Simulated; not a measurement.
# N2H12B2, PBE: a self-consistent calculation at fixed positions

Program: an electronic-structure code (development build), plane waves with its own PAW datasets. The cell is strained, with displaced atoms. It was generated, and needn't be a real material.

## Input

Lengths are in Å, energies in eV and positions fractional. Keys for the starting density, mixing and convergence are left out.

```yaml
crystal:
  lattice:
    - [5.403672, 0.009994, 0.029969]
    - [0.009053, 4.884805, 0.110694]
    - [0.027697, 0.112936, 5.267035]
  atoms:
    - { symbol: "N", position: [0.996228, 0.195808, 0.287511] }
    - { symbol: "N", position: [0.480808, 0.782689, 0.81574] }
    - { symbol: H, position: [0.010793, 0.435048, 0.342367] }
    - { symbol: H, position: [0.509513, 0.550074, 0.833479] }
    - { symbol: H, position: [0.121821, 0.159005, 0.395316] }
    - { symbol: H, position: [0.362893, 0.83469, 0.894476] }
    - { symbol: H, position: [0.867585, 0.1585, 0.392249] }
    - { symbol: H, position: [0.651706, 0.858652, 0.925724] }
    - { symbol: B, position: [0.988455, 0.179698, 0.986475] }
    - { symbol: B, position: [0.499234, 0.816856, 0.502882] }
    - { symbol: H, position: [0.996083, 0.954677, 0.939921] }
    - { symbol: H, position: [0.491144, 0.042902, 0.450021] }
    - { symbol: H, position: [0.192477, 0.28329, 0.902905] }
    - { symbol: H, position: [0.325323, 0.755091, 0.395824] }
    - { symbol: H, position: [0.799571, 0.273355, 0.891387] }
    - { symbol: H, position: [0.670314, 0.732266, 0.398246] }
kpoints:
  mp_grid: { grid: [4, 4, 4], shift: [0.0, 0.5, 0.5] }
magnetization:
  spin_polarized: false
scf:
  occupations: { method: methfessel_paxton, width: 0.0155 }
  lower_state_search: "off"
hamiltonian:
  pseudopotentials: { kind: paw }
  xc: pbe
basis:
  ecutwfc: 420
```

## Result

- Free energy: -1269.9031 eV per cell, -79.3689 eV per atom (its zero depends on the PAW datasets)
- Energy extrapolated to zero smearing: -1269.9031 eV per cell
- Valence electrons: 28
- k-points at the start of the run: 32
- Spin: not polarised

Electrons near each atom are the smooth valence density's integral over a sphere (radii in Å: N 1.02, H 0.66, B 1.15). The spheres may overlap, only waves up to 11 Å⁻¹ are summed, and the values aren't ionic charges.

| Atom | Electrons |
|---|---|
| N 1 | 5.66 |
| N 2 | 5.53 |
| H 3 | 0.67 |
| H 4 | 0.75 |
| H 5 | 1.21 |
| H 6 | 1.47 |
| H 7 | 1.23 |
| H 8 | 0.72 |
| B 9 | 3.68 |
| B 10 | 3.82 |
| H 11 | 0.85 |
| H 12 | 0.86 |
| H 13 | 0.74 |
| H 14 | 0.83 |
| H 15 | 0.78 |
| H 16 | 0.83 |

Long-wave Fourier components of the smooth valence density, as its integral over the cell times exp(-iG·r), in electrons:

| h k l | d, Å | Re | Im |
|---|---|---|---|
| 1 0 0 | 5.403 | -0.15 | -0.24 |
| 0 0 1 | 5.263 | 0.71 | -0.08 |
| 0 1 0 | 4.881 | 5.85 | 0.15 |
| 1 0 1 | 3.790 | 2.29 | -7.85 |
| 1 0 -1 | 3.750 | 1.36 | 7.92 |
| 0 1 1 | 3.660 | -6.85 | -1.69 |
| 1 1 0 | 3.628 | 1.21 | -13.4 |
| 1 -1 0 | 3.616 | -0.20 | 13.3 |
| 0 1 -1 | 3.503 | 6.45 | -0.40 |
| 1 1 1 | 3.045 | 1.79 | -0.69 |
| 1 -1 -1 | 3.017 | 1.25 | 1.86 |
| 1 -1 1 | 2.946 | 1.85 | -0.85 |
| 1 1 -1 | 2.933 | 2.07 | 0.46 |
| 2 0 0 | 2.702 | 8.83 | 1.05 |

This state isn't known to be the ground state.
